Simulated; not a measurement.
# Os3Mg3La3, r2SCAN: a self-consistent calculation at fixed positions

Program: an electronic-structure code (development build), plane waves with its own PAW datasets. The cell is a known structure type with other elements put in, then strained and with its atoms displaced. It was generated, and needn't be a real material.

## Input

Lengths are in Å, energies in eV and positions fractional. Keys for the starting density, mixing and convergence are left out.

```yaml
crystal:
  lattice:
    - [7.506473, 0.070609, 0.083038]
    - [-3.692087, 6.676763, -0.010655]
    - [0.050203, 0.021547, 4.68512]
  atoms:
    - { symbol: Os, position: [0.330224, 0.659928, 0.508027] }
    - { symbol: Os, position: [0.664256, 0.329404, 0.487585] }
    - { symbol: Os, position: [0.995128, 0.995961, 0.013688] }
    - { symbol: Mg, position: [0.246559, 0.992199, 0.506075] }
    - { symbol: Mg, position: [0.750049, 0.753212, 0.513642] }
    - { symbol: Mg, position: [0.990736, 0.242677, 0.483227] }
    - { symbol: La, position: [0.58099, 0.007836, 0.980977] }
    - { symbol: La, position: [0.437529, 0.431722, 0.004502] }
    - { symbol: La, position: [0.000218, 0.567941, 0.000358] }
kpoints:
  mp_grid: { grid: [3, 3, 4], shift: [0.0, 0.5, 0.5] }
magnetization:
  spin_polarized: false
scf:
  occupations: { method: cold, width: 0.2184 }
  lower_state_search: "off"
hamiltonian:
  pseudopotentials: { kind: paw }
  xc: r2scan
basis:
  ecutwfc: 500
```

## Result

- Free energy: -58764.2425 eV per cell, -6529.3603 eV per atom (its zero depends on the PAW datasets)
- Energy extrapolated to zero smearing: -58764.2494 eV per cell
- Valence electrons: 111
- k-points at the start of the run: 18
- Spin: not polarised

Electrons near each atom are the smooth valence density's integral over a sphere (radii in Å: Os 1.40, Mg 1.40, La 1.40). The spheres may overlap, only waves up to 11 Å⁻¹ are summed, and the values aren't ionic charges.

| Atom | Electrons |
|---|---|
| Os 1 | 14.68 |
| Os 2 | 14.71 |
| Os 3 | 14.60 |
| Mg 4 | 8.91 |
| Mg 5 | 8.92 |
| Mg 6 | 8.94 |
| La 7 | 8.17 |
| La 8 | 8.16 |
| La 9 | 8.16 |

Long-wave Fourier components of the smooth valence density, as its integral over the cell times exp(-iG·r), in electrons:

| h k l | d, Å | Re | Im |
|---|---|---|---|
| 0 1 0 | 6.711 | 2.38 | -0.11 |
| 1 0 0 | 6.602 | 2.47 | 1.63 |
| 1 -1 0 | 6.499 | 1.97 | 0.45 |
| 0 0 1 | 4.684 | -17.2 | -0.67 |
| 1 1 0 | 3.874 | 21.5 | -4.14 |
| 1 0 1 | 3.863 | 10.7 | -1.39 |
| 0 1 1 | 3.857 | 6.95 | 0.21 |
| 1 -1 1 | 3.826 | 9.93 | -1.18 |
| 0 1 -1 | 3.825 | 12.5 | -0.25 |
| 1 -2 0 | 3.812 | 19.2 | -7.76 |
| 1 0 -1 | 3.779 | 9.38 | 2.74 |
| 1 -1 -1 | 3.774 | 10.7 | 0.57 |
| 2 -1 0 | 3.752 | 17.8 | 7.32 |
| 0 2 0 | 3.356 | 3.74 | -0.25 |

This state isn't known to be the ground state.
